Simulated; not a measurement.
# SeRb2Cl6, r2SCAN: a self-consistent calculation at fixed positions

Program: an electronic-structure code (development build), plane waves with its own PAW datasets. The cell is a known structure type with other elements put in, at an estimated volume. It was generated, and needn't be a real material.

## Input

Lengths are in Å, energies in eV and positions fractional. Keys for the starting density, mixing and convergence are left out.

```yaml
crystal:
  lattice:
    - [0.0, 5.064151, 5.064151]
    - [5.064151, 0.0, 5.064151]
    - [5.064151, 5.064151, 0.0]
  atoms:
    - { symbol: Se, position: [0.0, 0.0, 0.0] }
    - { symbol: Rb, position: [0.25, 0.25, 0.25] }
    - { symbol: Rb, position: [0.75, 0.75, 0.75] }
    - { symbol: Cl, position: [0.765, 0.235, 0.235] }
    - { symbol: Cl, position: [0.235, 0.765, 0.235] }
    - { symbol: Cl, position: [0.235, 0.765, 0.765] }
    - { symbol: Cl, position: [0.765, 0.235, 0.765] }
    - { symbol: Cl, position: [0.235, 0.235, 0.765] }
    - { symbol: Cl, position: [0.765, 0.765, 0.235] }
kpoints:
  mp_grid: { grid: [3, 3, 3], shift: [0.0, 0.0, 0.0] }
magnetization:
  spin_polarized: false
scf:
  occupations: { method: fermi_dirac }
  lower_state_search: "off"
hamiltonian:
  pseudopotentials: { kind: paw }
  xc: r2scan
basis:
  ecutwfc: 500
```

## Result

- Free energy: -18547.1099 eV per cell, -2060.7900 eV per atom (its zero depends on the PAW datasets)
- Energy extrapolated to zero smearing: -18547.1099 eV per cell
- Valence electrons: 76
- k-points at the start of the run: 4
- Spin: not polarised

Electrons near each atom are the smooth valence density's integral over a sphere (radii in Å: Se 1.40, Rb 1.40, Cl 1.28). The spheres may overlap, only waves up to 11 Å⁻¹ are summed, and the values aren't ionic charges.

| Atom | Electrons |
|---|---|
| Se 1 | 14.92 |
| Rb 2 | 7.44 |
| Rb 3 | 7.44 |
| Cl 4 | 6.20 |
| Cl 5 | 6.20 |
| Cl 6 | 6.20 |
| Cl 7 | 6.20 |
| Cl 8 | 6.20 |
| Cl 9 | 6.20 |

Long-wave Fourier components of the smooth valence density, as its integral over the cell times exp(-iG·r), in electrons:

| h k l | d, Å | Re | Im |
|---|---|---|---|
| 0 0 1 | 5.848 | 17.2 | 0.00 |
| 0 1 0 | 5.848 | 17.2 | 0.00 |
| 1 0 0 | 5.848 | 17.2 | 0.00 |
| 1 1 1 | 5.848 | 17.2 | 0.00 |
| 0 1 1 | 5.064 | 11.6 | 0.00 |
| 1 0 1 | 5.064 | 11.6 | 0.00 |
| 1 1 0 | 5.064 | 11.6 | 0.00 |
| 0 1 -1 | 3.581 | 13.3 | 0.00 |
| 1 0 -1 | 3.581 | 13.3 | 0.00 |
| 1 1 2 | 3.581 | 13.3 | 0.00 |
| 1 2 1 | 3.581 | 13.3 | 0.00 |
| 1 -1 0 | 3.581 | 13.3 | 0.00 |
| 2 1 1 | 3.581 | 13.3 | 0.00 |
| 0 1 2 | 3.054 | 10.0 | 0.00 |

This state isn't known to be the ground state.
